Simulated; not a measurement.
# BaS2Cu2, PBE +U with spin-orbit coupling: a self-consistent calculation at fixed positions

Program: an electronic-structure code (development build), plane waves with its own PAW datasets. The cell is a known structure type with other elements put in, then strained and with its atoms displaced. It was generated, and needn't be a real material.

## Input

Lengths are in Å, energies in eV and positions fractional. Keys for the starting density, mixing and convergence are left out.

```yaml
crystal:
  lattice:
    - [-0.020092, 3.92632, -0.163484]
    - [4.040389, -0.020092, 0.105502]
    - [1.837984, 2.219899, -6.540431]
  atoms:
    - { symbol: Ba, position: [0.979237, 0.98326, 0.017754] }
    - { symbol: S, position: [0.31867, 0.361758, 0.275568] }
    - { symbol: S, position: [0.714706, 0.581304, 0.738119] }
    - { symbol: Cu, position: [0.806821, 0.269273, 0.464608], spin: 1, spin_axis: [0.25716, 0.31059, -0.9151] }
    - { symbol: Cu, position: [0.298075, 0.755348, 0.507343], spin: 1, spin_axis: [0.25716, 0.31059, -0.9151] }
kpoints:
  mp_grid: { grid: [5, 5, 3], shift: [0.0, 0.0, 0.5] }
magnetization:
  noncollinear: true
  spin_orbit: true
scf:
  occupations: { method: fermi_dirac, width: 0.1283 }
hamiltonian:
  pseudopotentials: { kind: paw_fr }
  xc: pbe
  hubbard:
    projectors: all-electron-ortho-atomic
    sites: [{ species: Cu, l: d, u_eff: 6.55 }]
basis:
  ecutwfc: 420
```

## Result

- Free energy: -21012.3277 eV per cell, -4202.4655 eV per atom (its zero depends on the PAW datasets)
- Energy extrapolated to zero smearing: -21012.3270 eV per cell
- Valence electrons: 60
- k-points at the start of the run: 75
- Spin: spinor wavefunctions, with every site's spin moment under 0.01 μB

Electrons near each atom are the smooth valence density's integral over a sphere (radii in Å: Ba 1.40, S 1.32, Cu 1.40). The spheres may overlap, only waves up to 11 Å⁻¹ are summed, and the values aren't ionic charges.

| Atom | Electrons |
|---|---|
| Ba 1 | 7.35 |
| S 2 | 5.65 |
| S 3 | 5.33 |
| Cu 4 | 18.81 |
| Cu 5 | 18.43 |

Eigenvalues of the Hubbard occupation matrices (spin and orbital together):

- Cu 4 3d: 0.97 0.97 0.99 0.99 0.99 0.99 0.99 0.99 0.99 0.99
- Cu 5 3d: 0.98 0.98 0.99 0.99 0.99 0.99 0.99 0.99 0.99 0.99

Long-wave Fourier components of the smooth valence density, as its integral over the cell times exp(-iG·r), in electrons:

| h k l | d, Å | Re | Im |
|---|---|---|---|
| 0 0 1 | 6.488 | -28.8 | -3.86 |
| 0 1 0 | 3.912 | -2.16 | -0.39 |
| 1 0 1 | 3.837 | 1.55 | 0.28 |
| 0 1 1 | 3.798 | -2.00 | -0.65 |
| 1 0 0 | 3.667 | 3.16 | 0.58 |
| 0 0 2 | 3.244 | 26.5 | 4.77 |
| 0 1 -1 | 3.030 | 12.3 | 0.72 |
| 1 0 2 | 3.030 | -0.71 | 0.19 |
| 0 1 2 | 2.877 | 13.8 | 0.69 |
| 1 -1 0 | 2.820 | -20.6 | 6.06 |
| 1 1 1 | 2.801 | -19.3 | 9.40 |
| 1 0 -1 | 2.791 | 3.11 | 2.32 |
| 1 -1 1 | 2.682 | 31.4 | -5.33 |
| 1 1 2 | 2.593 | 29.0 | -6.09 |

This state isn't known to be the ground state.
